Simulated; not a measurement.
# Si2Sr2In2, PBE: a self-consistent calculation at fixed positions

Program: an electronic-structure code (development build), plane waves with its own PAW datasets. The cell is disordered. It was generated, and needn't be a real material.

## Input

Lengths are in Å, energies in eV and positions fractional. Keys for the starting density, mixing and convergence are left out.

```yaml
crystal:
  lattice:
    - [6.370989, -0.336933, -0.126235]
    - [-0.628241, 5.461008, 0.819218]
    - [0.316891, -1.163142, 5.80675]
  atoms:
    - { symbol: Si, position: [0.91702, 0.625855, 0.871492] }
    - { symbol: Si, position: [0.367514, 0.709496, 0.159483] }
    - { symbol: Sr, position: [0.197507, 0.179905, 0.872511] }
    - { symbol: Sr, position: [0.687163, 0.23478, 0.240774] }
    - { symbol: In, position: [0.515279, 0.755822, 0.665452] }
    - { symbol: In, position: [0.979099, 0.80087, 0.410753] }
kpoints:
  mp_grid: { grid: [3, 4, 3], shift: [0.0, 0.0, 0.0] }
magnetization:
  spin_polarized: false
scf:
  occupations: { method: fermi_dirac }
  lower_state_search: "off"
hamiltonian:
  pseudopotentials: { kind: paw }
  xc: pbe
basis:
  ecutwfc: 420
```

## Result

- Free energy: -19555.2395 eV per cell, -3259.2066 eV per atom (its zero depends on the PAW datasets)
- Energy extrapolated to zero smearing: -19555.1745 eV per cell
- Valence electrons: 54
- k-points at the start of the run: 19
- Spin: not polarised

Electrons near each atom are the smooth valence density's integral over a sphere (radii in Å: Si 1.40, Sr 1.40, In 1.40). The spheres may overlap, only waves up to 11 Å⁻¹ are summed, and the values aren't ionic charges.

| Atom | Electrons |
|---|---|
| Si 1 | 2.88 |
| Si 2 | 2.87 |
| Sr 3 | 7.99 |
| Sr 4 | 7.98 |
| In 5 | 11.33 |
| In 6 | 11.38 |

Long-wave Fourier components of the smooth valence density, as its integral over the cell times exp(-iG·r), in electrons:

| h k l | d, Å | Re | Im |
|---|---|---|---|
| 1 0 0 | 6.287 | 0.10 | 1.64 |
| 0 0 1 | 5.918 | -5.44 | 1.14 |
| 0 1 0 | 5.473 | 5.01 | 11.5 |
| 1 -1 0 | 4.515 | 3.28 | -1.99 |
| 1 0 1 | 4.388 | 6.58 | -12.4 |
| 1 0 -1 | 4.234 | -9.32 | 1.30 |
| 0 1 -1 | 4.117 | 2.72 | -14.0 |
| 0 1 1 | 3.926 | -6.79 | -14.8 |
| 1 1 0 | 3.826 | 1.28 | -1.79 |
| 1 -1 1 | 3.708 | -11.4 | 9.55 |
| 1 -1 -1 | 3.482 | 9.67 | -6.44 |
| 1 1 -1 | 3.230 | -18.4 | 5.33 |
| 1 1 1 | 3.196 | 11.8 | -15.2 |
| 2 0 0 | 3.143 | 8.50 | -3.65 |

This state isn't known to be the ground state.
